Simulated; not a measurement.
# Ca2Cd2Sn2, r2SCAN: a self-consistent calculation at fixed positions

Program: an electronic-structure code (development build), plane waves with its own PAW datasets. The cell is a known structure type with other elements put in, at an estimated volume. It was generated, and needn't be a real material.

## Input

Lengths are in Å, energies in eV and positions fractional. Keys for the starting density, mixing and convergence are left out.

```yaml
crystal:
  lattice:
    - [4.821376, 0.0, 0.0]
    - [-2.410688, 4.175436, 0.0]
    - [0.0, 0.0, 7.900634]
  atoms:
    - { symbol: Ca, position: [0.0, 0.0, 0.247] }
    - { symbol: Ca, position: [0.0, 0.0, 0.747] }
    - { symbol: Cd, position: [0.3333, 0.6667, 0.0518] }
    - { symbol: Cd, position: [0.6666, 0.3333, 0.5518] }
    - { symbol: Sn, position: [0.3333, 0.6667, 0.467] }
    - { symbol: Sn, position: [0.6666, 0.3333, 0.967] }
kpoints:
  mp_grid: { grid: [4, 4, 3], shift: [0.0, 0.0, 0.5] }
magnetization:
  spin_polarized: false
scf:
  occupations: { method: gaussian, width: 0.1631 }
  lower_state_search: "off"
hamiltonian:
  pseudopotentials: { kind: paw }
  xc: r2scan
basis:
  ecutwfc: 500
```

## Result

- Free energy: -32260.4250 eV per cell, -5376.7375 eV per atom (its zero depends on the PAW datasets)
- Energy extrapolated to zero smearing: -32260.4176 eV per cell
- Valence electrons: 88
- k-points at the start of the run: 17
- Spin: not polarised

Electrons near each atom are the smooth valence density's integral over a sphere (radii in Å: Ca 1.40, Cd 1.40, Sn 1.40). The spheres may overlap, only waves up to 11 Å⁻¹ are summed, and the values aren't ionic charges.

| Atom | Electrons |
|---|---|
| Ca 1 | 8.40 |
| Ca 2 | 8.40 |
| Cd 3 | 18.82 |
| Cd 4 | 18.82 |
| Sn 5 | 12.34 |
| Sn 6 | 12.34 |

Long-wave Fourier components of the smooth valence density, as the integral over the cell of the density times exp(-iG·r), in electrons:

| h k l | d, Å | Re | Im |
|---|---|---|---|
| 0 1 0 | 4.175 | -12.4 | 0.00 |
| 1 0 0 | 4.175 | -12.5 | -0.01 |
| 1 -1 0 | 4.175 | -12.5 | -0.01 |
| 0 0 2 | 3.950 | 29.7 | -11.5 |
| 0 1 1 | 3.692 | 11.9 | 8.63 |
| 0 1 -1 | 3.692 | -11.9 | 8.63 |
| 1 0 1 | 3.692 | -11.9 | -8.63 |
| 1 0 -1 | 3.692 | 11.9 | -8.62 |
| 1 -1 1 | 3.692 | 11.9 | 8.63 |
| 1 -1 -1 | 3.692 | -11.9 | 8.62 |
| 0 1 2 | 2.870 | -28.2 | 4.32 |
| 0 1 -2 | 2.870 | -28.2 | -4.32 |
| 1 0 2 | 2.870 | -28.2 | 4.32 |
| 1 0 -2 | 2.870 | -28.2 | -4.33 |

This state isn't known to be the ground state.
